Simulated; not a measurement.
# Rh3Pa, a composed functional: a self-consistent calculation at fixed positions

Program: an electronic-structure code (development build), plane waves with its own PAW datasets. The cell is disordered. It was generated, and needn't be a real material.

## Input

Lengths are in Å, energies in eV and positions fractional. Keys for the starting density, mixing and convergence are left out.

```yaml
crystal:
  lattice:
    - [4.699805, -0.210192, 0.374556]
    - [-1.081527, 4.105108, -0.070728]
    - [-0.637995, -0.219444, 3.842497]
  atoms:
    - { symbol: Rh, position: [0.555572, 0.106219, 0.621593] }
    - { symbol: Rh, position: [0.075951, 0.104957, 0.903696] }
    - { symbol: Rh, position: [0.522528, 0.604126, 0.950766] }
    - { symbol: Pa, position: [0.032215, 0.597948, 0.380585] }
kpoints:
  mp_grid: { grid: [4, 5, 5], shift: [0.5, 0.5, 0.0] }
magnetization:
  spin_polarized: false
scf:
  occupations: { method: fermi_dirac }
  lower_state_search: "off"
hamiltonian:
  pseudopotentials: { kind: paw }
  xc: { exchange: rpbe, correlation: lyp }
basis:
  ecutwfc: 420
```

## Result

- Free energy: -32871.0726 eV per cell, -8217.7681 eV per atom (its zero depends on the PAW datasets)
- Energy extrapolated to zero smearing: -32870.9964 eV per cell
- Valence electrons: 64
- k-points at the start of the run: 50
- Spin: not polarised

Electrons near each atom are the smooth valence density's integral over a sphere (radii in Å: Rh 1.40, Pa 1.40). The spheres may overlap, only waves up to 11 Å⁻¹ are summed, and the values aren't ionic charges.

| Atom | Electrons |
|---|---|
| Rh 1 | 16.45 |
| Rh 2 | 16.53 |
| Rh 3 | 16.47 |
| Pa 4 | 9.82 |

Long-wave Fourier components of the smooth valence density, as its integral over the cell times exp(-iG·r), in electrons:

| h k l | d, Å | Re | Im |
|---|---|---|---|
| 1 0 0 | 4.484 | -6.47 | -1.26 |
| 0 1 0 | 4.046 | 4.38 | -4.01 |
| 0 0 1 | 3.882 | 8.47 | 15.3 |
| 1 -1 0 | 3.591 | 5.39 | 1.90 |
| 1 0 -1 | 3.084 | 2.48 | 3.50 |
| 0 1 -1 | 2.884 | -12.3 | -6.63 |
| 1 0 1 | 2.806 | 1.02 | -11.6 |
| 0 1 1 | 2.725 | 3.04 | 13.1 |
| 1 -1 -1 | 2.671 | 26.3 | 5.27 |
| 1 1 0 | 2.635 | 3.25 | -4.74 |
| 1 -1 1 | 2.602 | 22.9 | 12.7 |
| 1 1 -1 | 2.280 | 9.95 | -19.6 |
| 2 -1 0 | 2.273 | 5.87 | -5.99 |
| 2 0 0 | 2.242 | 20.3 | -14.6 |

This state isn't known to be the ground state.
